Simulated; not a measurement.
# S4Cs2Fe2, a composed functional: a self-consistent calculation at fixed positions

Program: an electronic-structure code (development build), plane waves with its own PAW datasets. The cell is strained, with displaced atoms. It was generated, and needn't be a real material.

## Input

Lengths are in Å, energies in eV and positions fractional. Keys for the starting density, mixing and convergence are left out.

```yaml
crystal:
  lattice:
    - [-0.07129, 0.124911, 5.248479]
    - [7.139307, -0.013136, -0.093782]
    - [3.594318, 5.969027, -2.533775]
  atoms:
    - { symbol: S, position: [0.990858, 0.233589, 0.989896] }
    - { symbol: S, position: [0.98427, 0.745291, 0.987238] }
    - { symbol: Cs, position: [0.326737, 0.664318, 0.658145] }
    - { symbol: Cs, position: [0.654434, 0.342042, 0.335816] }
    - { symbol: Fe, position: [0.227132, 0.992202, 0.998721] }
    - { symbol: Fe, position: [0.780158, 0.002538, 0.009021] }
    - { symbol: S, position: [0.657632, 0.841066, 0.298413] }
    - { symbol: S, position: [0.3439, 0.141243, 0.71721] }
kpoints:
  mp_grid: { grid: [2, 2, 2], shift: [0, 0, 0] }
magnetization:
  spin_polarized: false
scf:
  occupations: { method: fermi_dirac }
hamiltonian:
  pseudopotentials: { kind: paw }
  xc:
    exchange: pbe
    correlation: pbe
    exx: { coeff: 0.173, omega: 0.279 }
basis:
  ecutwfc: 420
```

## Result

The hybrid ran on the mesh above. Its free energy and density were then corrected to a 4×3×3 mesh, by adding the change that a PBE run showed between the two meshes.

- Free energy: -23920.0663 eV per cell, -2990.0083 eV per atom (its zero depends on the PAW datasets)
- Valence electrons: 74
- k-points at the start of the run: 8
- Spin: not polarised

Electrons near each atom are the smooth valence density's integral over a sphere (radii in Å: S 1.32, Cs 1.40, Fe 1.40). The spheres may overlap, only waves up to 11 Å⁻¹ are summed, and the values aren't ionic charges.

| Atom | Electrons |
|---|---|
| S 1 | 5.71 |
| S 2 | 5.38 |
| Cs 3 | 6.69 |
| Cs 4 | 6.69 |
| Fe 5 | 16.31 |
| Fe 6 | 16.44 |
| S 7 | 5.34 |
| S 8 | 5.38 |

Long-wave Fourier components of the smooth valence density, as its integral over the cell times exp(-iG·r), in electrons:

| h k l | d, Å | Re | Im |
|---|---|---|---|
| 0 1 0 | 6.150 | 28.4 | 1.09 |
| 0 1 1 | 6.136 | 29.9 | -0.05 |
| 0 0 1 | 6.033 | 29.4 | 0.00 |
| 1 0 0 | 4.892 | 2.69 | 0.28 |
| 1 0 -1 | 4.729 | 1.53 | -0.40 |
| 1 -1 -1 | 4.280 | 4.96 | 0.52 |
| 1 1 0 | 4.173 | 7.20 | 0.10 |
| 0 2 1 | 3.569 | 32.6 | -1.03 |
| 1 -1 0 | 3.558 | 2.52 | -0.58 |
| 0 1 -1 | 3.508 | 26.7 | 0.00 |
| 0 1 2 | 3.500 | 26.5 | -0.38 |
| 1 1 1 | 3.490 | 3.47 | -0.38 |
| 1 -1 -2 | 3.427 | -1.59 | -0.19 |
| 1 1 -1 | 3.376 | 1.74 | 0.18 |

This state isn't known to be the ground state.
